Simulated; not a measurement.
# I6OCs2, r2SCAN: a self-consistent calculation at fixed positions

Program: an electronic-structure code (development build), plane waves with its own PAW datasets. The cell is a known structure type with other elements put in, at an estimated volume. It was generated, and needn't be a real material.

## Input

Lengths are in Å, energies in eV and positions fractional. Keys for the starting density, mixing and convergence are left out.

```yaml
crystal:
  lattice:
    - [0.0, 5.834421, 5.834421]
    - [5.834421, 0.0, 5.834421]
    - [5.834421, 5.834421, 0.0]
  atoms:
    - { symbol: I, position: [0.7563, 0.2437, 0.2437] }
    - { symbol: I, position: [0.2437, 0.7563, 0.2437] }
    - { symbol: I, position: [0.2437, 0.7563, 0.7563] }
    - { symbol: I, position: [0.7563, 0.2437, 0.7563] }
    - { symbol: I, position: [0.2437, 0.2437, 0.7563] }
    - { symbol: I, position: [0.7563, 0.7563, 0.2437] }
    - { symbol: O, position: [0.0, 0.0, 0.0] }
    - { symbol: Cs, position: [0.25, 0.25, 0.25] }
    - { symbol: Cs, position: [0.75, 0.75, 0.75] }
kpoints:
  mp_grid: { grid: [3, 3, 3], shift: [0.0, 0.0, 0.0] }
magnetization:
  spin_polarized: false
scf:
  occupations: { method: fermi_dirac, width: 0.0571 }
  lower_state_search: "off"
hamiltonian:
  pseudopotentials: { kind: paw }
  xc: r2scan
basis:
  ecutwfc: 500
```

## Result

- Free energy: -57109.3280 eV per cell, -6345.4809 eV per atom (its zero depends on the PAW datasets)
- Energy extrapolated to zero smearing: -57109.2802 eV per cell
- Valence electrons: 126
- k-points at the start of the run: 4
- Spin: not polarised

Electrons near each atom are the smooth valence density's integral over a sphere (radii in Å: I 1.40, O 0.95, Cs 1.40). The spheres may overlap, only waves up to 11 Å⁻¹ are summed, and the values aren't ionic charges.

| Atom | Electrons |
|---|---|
| I 1 | 14.93 |
| I 2 | 14.93 |
| I 3 | 14.93 |
| I 4 | 14.93 |
| I 5 | 14.93 |
| I 6 | 14.93 |
| O 7 | 5.19 |
| Cs 8 | 6.66 |
| Cs 9 | 6.66 |

Long-wave Fourier components of the smooth valence density, as its integral over the cell times exp(-iG·r), in electrons:

| h k l | d, Å | Re | Im |
|---|---|---|---|
| 0 0 1 | 6.737 | 9.25 | 0.00 |
| 0 1 0 | 6.737 | 9.25 | 0.00 |
| 1 0 0 | 6.737 | 9.25 | 0.00 |
| 1 1 1 | 6.737 | 9.25 | 0.00 |
| 0 1 1 | 5.834 | 21.8 | 0.00 |
| 1 0 1 | 5.834 | 21.8 | 0.00 |
| 1 1 0 | 5.834 | 21.8 | 0.00 |
| 0 1 -1 | 4.126 | -10.5 | 0.00 |
| 1 0 -1 | 4.126 | -10.5 | 0.00 |
| 1 1 2 | 4.126 | -10.5 | 0.00 |
| 1 2 1 | 4.126 | -10.5 | 0.00 |
| 1 -1 0 | 4.126 | -10.5 | 0.00 |
| 2 1 1 | 4.126 | -10.5 | 0.00 |
| 0 1 2 | 3.518 | 3.84 | 0.00 |

This state isn't known to be the ground state.
